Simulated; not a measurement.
# W2Cr2O8, a composed functional +U: a self-consistent calculation at fixed positions

Program: an electronic-structure code (development build), plane waves with its own PAW datasets. The cell is a known structure type with other elements put in, at an estimated volume. It was generated, and needn't be a real material.

## Input

Lengths are in Å, energies in eV and positions fractional. Keys for the starting density, mixing and convergence are left out.

```yaml
crystal:
  lattice:
    - [0.0, 3.7302341, 0.0]
    - [5.99396175, -1.86511755, 0.0]
    - [1.9411842, 0.0, -6.06789416]
  atoms:
    - { symbol: W, position: [0.1055, 0.211, 0.7673] }
    - { symbol: W, position: [0.8945, 0.789, 0.2327] }
    - { symbol: Cr, position: [0.1996, 0.3992, 0.1824] }
    - { symbol: Cr, position: [0.8004, 0.6008, 0.8176] }
    - { symbol: O, position: [0.141, 0.282, 0.474] }
    - { symbol: O, position: [0.859, 0.718, 0.526] }
    - { symbol: O, position: [0.262, 0.524, 0.86] }
    - { symbol: O, position: [0.738, 0.476, 0.14] }
    - { symbol: O, position: [0.058, 0.116, 0.134] }
    - { symbol: O, position: [0.942, 0.884, 0.866] }
    - { symbol: O, position: [0.64, 0.28, 0.8] }
    - { symbol: O, position: [0.36, 0.72, 0.2] }
kpoints:
  mp_grid: { grid: [5, 3, 3], shift: [0.0, 0.0, 0.0] }
magnetization:
  spin_polarized: false
scf:
  occupations: { method: gaussian, width: 0.1299 }
  lower_state_search: "off"
hamiltonian:
  pseudopotentials: { kind: paw }
  xc: { exchange: pbe, correlation: vwn5 }
  hubbard:
    projectors: all-electron-ortho-atomic
    sites: [{ species: Cr, l: d, u_eff: 1.05 }]
basis:
  ecutwfc: 420
```

## Result

- Free energy: -32352.0291 eV per cell, -2696.0024 eV per atom (its zero depends on the PAW datasets)
- Energy extrapolated to zero smearing: -32351.9807 eV per cell
- Valence electrons: 104
- k-points at the start of the run: 23
- Spin: not polarised

Electrons near each atom are the smooth valence density's integral over a sphere (radii in Å: W 1.40, Cr 1.40, O 0.95). The spheres may overlap, only waves up to 11 Å⁻¹ are summed, and the values aren't ionic charges.

| Atom | Electrons |
|---|---|
| W 1 | 13.44 |
| W 2 | 13.44 |
| Cr 3 | 15.11 |
| Cr 4 | 15.11 |
| O 5 | 5.87 |
| O 6 | 5.87 |
| O 7 | 5.87 |
| O 8 | 5.87 |
| O 9 | 5.88 |
| O 10 | 5.88 |
| O 11 | 5.91 |
| O 12 | 5.91 |

Eigenvalues of the Hubbard occupation matrices (for one spin):

- Cr 3 3d: 0.28 0.29 0.48 0.61 0.66
- Cr 4 3d: 0.28 0.29 0.48 0.61 0.66

Long-wave Fourier components of the smooth valence density, as its integral over the cell times exp(-iG·r), in electrons:

| h k l | d, Å | Re | Im |
|---|---|---|---|
| 0 0 1 | 6.068 | 19.7 | 0.00 |
| 0 1 0 | 5.709 | -21.2 | 0.00 |
| 0 1 1 | 4.984 | 2.22 | 0.00 |
| 0 1 -1 | 3.641 | -13.4 | 0.00 |
| 1 0 0 | 3.546 | 28.0 | 0.00 |
| 1 -1 0 | 3.546 | 28.0 | 0.00 |
| 1 0 1 | 3.196 | -9.26 | 0.00 |
| 1 -1 -1 | 3.196 | -9.26 | 0.00 |
| 0 1 2 | 3.099 | 2.57 | 0.00 |
| 0 0 2 | 3.034 | -28.1 | 0.00 |
| 0 2 1 | 2.953 | 28.1 | 0.00 |
| 1 0 -1 | 2.942 | 11.9 | 0.00 |
| 1 -1 1 | 2.942 | 11.9 | 0.00 |
| 0 2 0 | 2.854 | -13.5 | 0.00 |

This state isn't known to be the ground state.
